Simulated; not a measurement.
# PrB, r2SCAN: a self-consistent calculation at fixed positions

Program: an electronic-structure code (development build), plane waves with its own PAW datasets. The system is an isolated atom, molecule or cluster in a periodic box.

## Input

Lengths are in Å, energies in eV and positions fractional. Keys for the starting density, mixing and convergence are left out.

```yaml
crystal:
  lattice:
    - [12.190095, 0.0, 0.0]
    - [0.0, 9.52683, 0.0]
    - [0.0, 0.0, 13.108422]
  atoms:
    - { symbol: Pr, position: [0.847506, 0.978363, 0.5465] }
    - { symbol: B, position: [0.59273, 0.063961, 0.421289] }
kpoints:
  mp_grid: { grid: [1, 1, 1], shift: [0.0, 0.0, 0.0] }
magnetization:
  spin_polarized: false
scf:
  occupations: { method: cold, width: 0.2705 }
hamiltonian:
  pseudopotentials: { kind: paw }
  xc: r2scan
basis:
  ecutwfc: 500
```

## Result

- Free energy: -7093.7045 eV per cell, -3546.8523 eV per atom (its zero depends on the PAW datasets)
- Energy extrapolated to zero smearing: -7093.5507 eV per cell
- Valence electrons: 16
- k-points at the start of the run: 1
- Spin: not polarised

Electrons near each atom are the smooth valence density's integral over a sphere (radii in Å: Pr 1.40, B 1.15). The spheres may overlap, only waves up to 11 Å⁻¹ are summed, and the values aren't ionic charges.

| Atom | Electrons |
|---|---|
| Pr 1 | 10.30 |
| B 2 | 1.90 |

Long-wave Fourier components of the smooth valence density, as its integral over the cell times exp(-iG·r), in electrons:

| h k l | d, Å | Re | Im |
|---|---|---|---|
| 0 0 1 | 13.108 | -14.2 | 2.05 |
| 1 0 0 | 12.190 | 4.39 | 11.4 |
| 0 1 0 | 9.527 | 14.0 | 0.41 |
| 1 0 1 | 8.927 | -6.12 | -7.21 |
| 1 0 -1 | 8.927 | -2.20 | -13.2 |
| 0 1 1 | 7.707 | -13.4 | 1.43 |
| 0 1 -1 | 7.707 | -11.6 | -2.35 |
| 1 1 0 | 7.506 | 3.41 | 11.8 |
| 1 -1 0 | 7.506 | 4.66 | 8.35 |
| 0 0 2 | 6.554 | 9.99 | -3.53 |
| 1 1 1 | 6.514 | -4.84 | -8.58 |
| 1 1 -1 | 6.514 | -1.63 | -12.7 |
| 1 -1 1 | 6.514 | -6.43 | -4.42 |
| 1 -1 -1 | 6.514 | -2.48 | -10.8 |

This state isn't known to be the ground state.
